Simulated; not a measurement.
# Ag3Bi3Te6Au, a composed functional: a self-consistent calculation at fixed positions

Program: an electronic-structure code (development build), plane waves with its own PAW datasets. The cell is a crystal's, with a point defect. It was generated, and needn't be a real material.

## Input

Lengths are in Å, energies in eV and positions fractional. Keys for the starting density, mixing and convergence are left out.

```yaml
crystal:
  lattice:
    - [2.389946, 3.941099, 0.034261]
    - [-2.296755, 3.887296, -0.030773]
    - [0.302026, 0.009352, 21.530848]
  atoms:
    - { symbol: Ag, position: [0.992264, 0.98906, 0.503749] }
    - { symbol: Ag, position: [0.300959, 0.343945, 0.665617] }
    - { symbol: Ag, position: [0.668736, 0.711714, 0.331778] }
    - { symbol: Bi, position: [0.969363, 0.008058, 0.999758] }
    - { symbol: Bi, position: [0.345164, 0.32665, 0.166448] }
    - { symbol: Bi, position: [0.644871, 0.661246, 0.839917] }
    - { symbol: Te, position: [0.99557, 0.968966, 0.24868] }
    - { symbol: Te, position: [0.006767, 0.994757, 0.74808] }
    - { symbol: Te, position: [0.32719, 0.322766, 0.4153] }
    - { symbol: Te, position: [0.68401, 0.651247, 0.575159] }
    - { symbol: Te, position: [0.348457, 0.306823, 0.916248] }
    - { symbol: Te, position: [0.706028, 0.622748, 0.08494] }
    - { symbol: Au, position: [0.371234, 0.313385, 0.54078] }
kpoints:
  mp_grid: { grid: [5, 5, 1], shift: [0.5, 0.5, 0.5] }
magnetization:
  spin_polarized: false
scf:
  occupations: { method: cold, width: 0.0457 }
  lower_state_search: "off"
hamiltonian:
  pseudopotentials: { kind: paw }
  xc: { exchange: r2scan, correlation: pbe }
basis:
  ecutwfc: 500
```

## Result

- Free energy: -115165.7879 eV per cell, -8858.9068 eV per atom (its zero depends on the PAW datasets)
- Energy extrapolated to zero smearing: -115165.7889 eV per cell
- Valence electrons: 217
- k-points at the start of the run: 13
- Spin: not polarised

Electrons near each atom are the smooth valence density's integral over a sphere (radii in Å: Ag 1.40, Bi 1.40, Te 1.40, Au 1.40). The spheres may overlap, only waves up to 11 Å⁻¹ are summed, and the values aren't ionic charges.

| Atom | Electrons |
|---|---|
| Ag 1 | 18.03 |
| Ag 2 | 17.89 |
| Ag 3 | 17.83 |
| Bi 4 | 12.69 |
| Bi 5 | 12.64 |
| Bi 6 | 12.64 |
| Te 7 | 14.02 |
| Te 8 | 14.00 |
| Te 9 | 14.04 |
| Te 10 | 14.13 |
| Te 11 | 14.11 |
| Te 12 | 14.09 |
| Au 13 | 18.04 |

Long-wave Fourier components of the smooth valence density, as its integral over the cell times exp(-iG·r), in electrons:

| h k l | d, Å | Re | Im |
|---|---|---|---|
| 0 0 1 | 21.525 | -26.3 | 3.83 |
| 0 0 2 | 10.762 | 17.6 | -9.23 |
| 0 0 3 | 7.175 | -9.97 | 15.4 |
| 0 0 4 | 5.381 | 8.32 | -14.7 |
| 0 0 5 | 4.305 | -18.0 | 17.8 |
| 1 0 0 | 4.061 | -5.70 | -7.39 |
| 1 0 1 | 4.009 | 18.0 | 11.6 |
| 0 1 0 | 3.979 | -3.63 | -12.0 |
| 1 0 -1 | 3.974 | -8.80 | 14.1 |
| 0 1 -1 | 3.929 | -12.5 | 12.2 |
| 1 1 0 | 3.913 | -11.0 | 18.3 |
| 0 1 1 | 3.896 | 14.4 | 4.87 |
| 1 1 1 | 3.851 | 2.13 | -11.7 |
| 1 1 -1 | 3.850 | 11.8 | -16.2 |

This state isn't known to be the ground state.
